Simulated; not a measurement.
# Co2O6Ca2, PBE: a self-consistent calculation at fixed positions

Program: an electronic-structure code (development build), plane waves with its own PAW datasets. The cell is a known structure type with other elements put in, at an estimated volume. It was generated, and needn't be a real material.

## Input

Lengths are in Å, energies in eV and positions fractional. Keys for the starting density, mixing and convergence are left out.

```yaml
crystal:
  lattice:
    - [3.76549061, 0.0, 0.0]
    - [0.0, 3.76549061, 0.0]
    - [0.0, 0.0, 7.53098121]
  atoms:
    - { symbol: Co, position: [0.0, 0.0, 0.0], spin: 3.0 }
    - { symbol: Co, position: [0.0, 0.0, 0.5], spin: 3.0 }
    - { symbol: O, position: [0.5, 0.0, 0.0] }
    - { symbol: O, position: [0.5, 0.0, 0.5] }
    - { symbol: O, position: [0.0, 0.5, 0.0] }
    - { symbol: O, position: [0.0, 0.5, 0.5] }
    - { symbol: O, position: [0.0, 0.0, 0.25] }
    - { symbol: O, position: [0.0, 0.0, 0.75] }
    - { symbol: Ca, position: [0.5, 0.5, 0.25] }
    - { symbol: Ca, position: [0.5, 0.5, 0.75] }
kpoints:
  mp_grid: { grid: [5, 5, 3], shift: [0.5, 0.5, 0.0] }
magnetization:
  spin_polarized: true
scf:
  occupations: { method: fermi_dirac, width: 0.0723 }
hamiltonian:
  pseudopotentials: { kind: paw }
  xc: pbe
basis:
  ecutwfc: 420
```

## Result

- Free energy: -17292.5377 eV per cell, -1729.2538 eV per atom (its zero depends on the PAW datasets)
- Energy extrapolated to zero smearing: -17292.4653 eV per cell
- Valence electrons: 90
- k-points at the start of the run: 12
- Spin: collinear
- Total spin moment of the cell: about 5.1 μB

Electrons near each atom are the smooth valence density's integral over a sphere (radii in Å: Co 1.39, O 0.95, Ca 1.40). The spheres may overlap, only waves up to 11 Å⁻¹ are summed, and the values aren't ionic charges. The spin moments are the program's own, from other spheres that don't overlap.

| Atom | Electrons | Spin moment, μB |
|---|---|---|
| Co 1 | 17.99 | 1.81 |
| Co 2 | 17.99 | 1.81 |
| O 3 | 5.66 | 0.18 |
| O 4 | 5.66 | 0.18 |
| O 5 | 5.66 | 0.18 |
| O 6 | 5.66 | 0.18 |
| O 7 | 5.66 | 0.17 |
| O 8 | 5.66 | 0.17 |
| Ca 9 | 8.39 | 0.01 |
| Ca 10 | 8.39 | 0.01 |

Long-wave Fourier components of the smooth valence density, as the integral over the cell of the density times exp(-iG·r), in electrons:

| h k l | d, Å | Re | Im |
|---|---|---|---|
| 0 1 0 | 3.765 | 24.0 | 0.00 |
| 1 0 0 | 3.765 | 24.0 | 0.00 |
| 0 0 2 | 3.765 | 24.0 | 0.00 |
| 1 1 0 | 2.663 | 24.9 | 0.00 |
| 1 -1 0 | 2.663 | 24.9 | 0.00 |
| 0 1 2 | 2.663 | 25.0 | 0.00 |
| 0 1 -2 | 2.663 | 25.0 | 0.00 |
| 1 0 2 | 2.663 | 25.0 | 0.00 |
| 1 0 -2 | 2.663 | 25.0 | 0.00 |
| 1 1 2 | 2.174 | -7.87 | 0.00 |
| 1 1 -2 | 2.174 | -7.87 | 0.00 |
| 1 -1 2 | 2.174 | -7.87 | 0.00 |
| 1 -1 -2 | 2.174 | -7.87 | 0.00 |
| 0 2 0 | 1.883 | 40.9 | 0.00 |

This state isn't known to be the ground state.
